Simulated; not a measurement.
# Hg2Br2S2Al2Si2Na2, RPBE: a self-consistent calculation at fixed positions

Program: an electronic-structure code (development build), plane waves with its own PAW datasets. The cell is a stack of two films. It was generated, and needn't be a real material.

## Input

Lengths are in Å, energies in eV and positions fractional. Keys for the starting density, mixing and convergence are left out.

```yaml
crystal:
  lattice:
    - [4.29228, 0.072677, -0.067877]
    - [0.148542, 8.672543, -0.038311]
    - [-0.165785, -0.045782, 10.212048]
  atoms:
    - { symbol: Hg, position: [0.828719, 0.400723, 0.331719] }
    - { symbol: Hg, position: [0.277433, 0.975445, 0.295201] }
    - { symbol: Br, position: [0.811948, 0.227732, 0.145886] }
    - { symbol: Br, position: [0.325377, 0.168002, 0.479674] }
    - { symbol: S, position: [0.776358, 0.565958, 0.519115] }
    - { symbol: S, position: [0.292229, 0.849955, 0.093237] }
    - { symbol: Al, position: [0.639298, 0.100818, 0.787349] }
    - { symbol: Al, position: [0.200668, 0.000553, 0.976892] }
    - { symbol: Si, position: [0.719687, 0.390944, 0.693907] }
    - { symbol: Si, position: [0.208897, 0.945068, 0.72011] }
    - { symbol: Na, position: [0.669618, 0.690006, 0.837686] }
    - { symbol: Na, position: [0.154298, 0.430912, 0.912241] }
kpoints:
  mp_grid: { grid: [4, 2, 2], shift: [0.5, 0.0, 0.5] }
magnetization:
  spin_polarized: false
scf:
  occupations: { method: fermi_dirac }
  lower_state_search: "off"
hamiltonian:
  pseudopotentials: { kind: paw }
  xc: rpbe
basis:
  ecutwfc: 420
```

## Result

- Free energy: -40380.1548 eV per cell, -3365.0129 eV per atom (its zero depends on the PAW datasets)
- Energy extrapolated to zero smearing: -40380.0739 eV per cell
- Valence electrons: 98
- k-points at the start of the run: 8
- Spin: not polarised

Electrons near each atom are the smooth valence density's integral over a sphere (radii in Å: Hg 1.40, Br 1.40, S 1.32, Al 1.40, Si 1.40, Na 1.40). The spheres may overlap, only waves up to 11 Å⁻¹ are summed, and the values aren't ionic charges.

| Atom | Electrons |
|---|---|
| Hg 1 | 18.65 |
| Hg 2 | 18.63 |
| Br 3 | 6.15 |
| Br 4 | 6.06 |
| S 5 | 5.22 |
| S 6 | 5.69 |
| Al 7 | 1.90 |
| Al 8 | 2.72 |
| Si 9 | 2.94 |
| Si 10 | 3.01 |
| Na 11 | 8.23 |
| Na 12 | 8.21 |

Long-wave Fourier components of the smooth valence density, as its integral over the cell times exp(-iG·r), in electrons:

| h k l | d, Å | Re | Im |
|---|---|---|---|
| 0 0 1 | 10.208 | -5.13 | -21.5 |
| 0 1 0 | 8.669 | -0.26 | -11.3 |
| 0 1 -1 | 6.634 | 14.3 | 19.9 |
| 0 1 1 | 6.581 | -10.3 | -2.88 |
| 0 0 2 | 5.104 | -17.3 | 26.9 |
| 0 1 -2 | 4.414 | -12.3 | 10.8 |
| 0 1 2 | 4.383 | -6.14 | -11.9 |
| 0 2 0 | 4.334 | 17.8 | 18.1 |
| 1 0 0 | 4.289 | 4.27 | -1.32 |
| 0 2 -1 | 4.001 | -25.5 | 14.8 |
| 1 0 -1 | 4.000 | 5.90 | -0.37 |
| 0 2 1 | 3.978 | 8.93 | -11.3 |
| 1 0 1 | 3.910 | -4.86 | -11.1 |
| 1 1 0 | 3.897 | -6.24 | -41.4 |

This state isn't known to be the ground state.
